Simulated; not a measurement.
# Se8Tl4Ni7, PBE +U: a self-consistent calculation at fixed positions

Program: an electronic-structure code (development build), plane waves with its own PAW datasets. The cell is a crystal's, with a point defect. It was generated, and needn't be a real material. It carries a charge of -2 e.

## Input

Lengths are in Å, energies in eV and positions fractional. Keys for the starting density, mixing and convergence are left out.

```yaml
crystal:
  lattice:
    - [3.684382, 7.463433, -0.22246]
    - [7.586663, -0.108949, 0.101122]
    - [1.782215, 2.08771, -6.88918]
  atoms:
    - { symbol: Se, position: [0.177251, 0.07578, 0.27528] }
    - { symbol: Se, position: [0.176146, 0.580526, 0.281254] }
    - { symbol: Se, position: [0.674869, 0.348782, 0.274646] }
    - { symbol: Se, position: [0.701955, 0.837454, 0.272004] }
    - { symbol: Se, position: [0.305677, 0.147432, 0.722601] }
    - { symbol: Se, position: [0.32374, 0.657334, 0.734011] }
    - { symbol: Se, position: [0.822491, 0.389494, 0.713697] }
    - { symbol: Se, position: [0.801907, 0.915658, 0.720006] }
    - { symbol: Tl, position: [0.994375, 0.002681, 0.991934] }
    - { symbol: Tl, position: [0.004651, 0.498229, 0.999437] }
    - { symbol: Tl, position: [0.496361, 0.262277, 0.006443] }
    - { symbol: Tl, position: [0.510418, 0.732655, 0.993099] }
    - { symbol: Ni, position: [0.383947, 0.93534, 0.492713], spin: 2.0 }
    - { symbol: Ni, position: [0.884258, 0.192627, 0.49883], spin: 2.0 }
    - { symbol: Ni, position: [0.880225, 0.699925, 0.487801], spin: 2.0 }
    - { symbol: Ni, position: [0.138637, 0.313403, 0.491133], spin: 2.0 }
    - { symbol: Ni, position: [0.125151, 0.82121, 0.504967], spin: 2.0 }
    - { symbol: Ni, position: [0.618645, 0.066778, 0.507788], spin: 2.0 }
    - { symbol: Ni, position: [0.619978, 0.565327, 0.51107], spin: 2.0 }
kpoints:
  mp_grid: { grid: [3, 3, 3], shift: [0.5, 0.5, 0.5] }
magnetization:
  spin_polarized: true
scf:
  occupations: { method: cold, width: 0.0314 }
hamiltonian:
  pseudopotentials: { kind: paw }
  xc: pbe
  hubbard:
    sites: [{ species: Ni, l: d, u_eff: 2.04 }]
    projectors: all-electron-ortho-atomic
total_charge: -2
basis:
  ecutwfc: 420
```

## Result

- Free energy: -130382.1762 eV per cell, -6862.2198 eV per atom (its zero depends on the PAW datasets)
- Energy extrapolated to zero smearing: -130382.1765 eV per cell
- Valence electrons: 308
- k-points at the start of the run: 14
- Spin: collinear

Electrons near each atom are the smooth valence density's integral over a sphere (radii in Å: Se 1.40, Tl 1.40, Ni 1.38). The spheres may overlap, only waves up to 11 Å⁻¹ are summed, and the values aren't ionic charges. The spin moments are the program's own, from other spheres that don't overlap.

| Atom | Electrons | Spin moment, μB |
|---|---|---|
| Se 1 | 15.20 | 0.07 |
| Se 2 | 15.19 | 0.07 |
| Se 3 | 15.03 | 0.10 |
| Se 4 | 15.16 | 0.07 |
| Se 5 | 15.17 | 0.08 |
| Se 6 | 15.10 | 0.08 |
| Se 7 | 15.25 | 0.06 |
| Se 8 | 15.17 | 0.07 |
| Tl 9 | 11.24 | 0.02 |
| Tl 10 | 11.24 | 0.01 |
| Tl 11 | 11.24 | 0.01 |
| Tl 12 | 11.24 | 0.01 |
| Ni 13 | 17.80 | 0.58 |
| Ni 14 | 17.97 | 0.41 |
| Ni 15 | 17.90 | 0.33 |
| Ni 16 | 17.78 | 0.44 |
| Ni 17 | 17.71 | 0.58 |
| Ni 18 | 17.76 | 0.56 |
| Ni 19 | 17.74 | 0.67 |

Long-wave Fourier components of the smooth valence density, as the integral over the cell of the density times exp(-iG·r), in electrons:

| h k l | d, Å | Re | Im |
|---|---|---|---|
| 1 0 0 | 7.108 | 12.1 | 11.2 |
| 0 1 0 | 6.836 | 16.3 | 5.61 |
| 0 0 1 | 6.832 | -93.0 | -0.12 |
| 1 1 0 | 6.264 | -4.31 | -14.9 |
| 1 0 1 | 6.001 | -11.9 | -14.1 |
| 1 1 1 | 5.733 | 12.4 | 18.6 |
| 0 1 1 | 5.014 | -16.7 | -2.26 |
| 0 1 -1 | 4.669 | -18.6 | -7.93 |
| 1 0 -1 | 4.277 | -10.7 | -5.66 |
| 1 -1 0 | 4.193 | -8.52 | -3.38 |
| 2 1 1 | 4.060 | 2.94 | -13.8 |
| 1 1 -1 | 3.971 | 3.97 | 10.1 |
| 1 -1 1 | 3.837 | 8.08 | 3.36 |
| 2 1 0 | 3.802 | -10.3 | 15.4 |

This state isn't known to be the ground state.
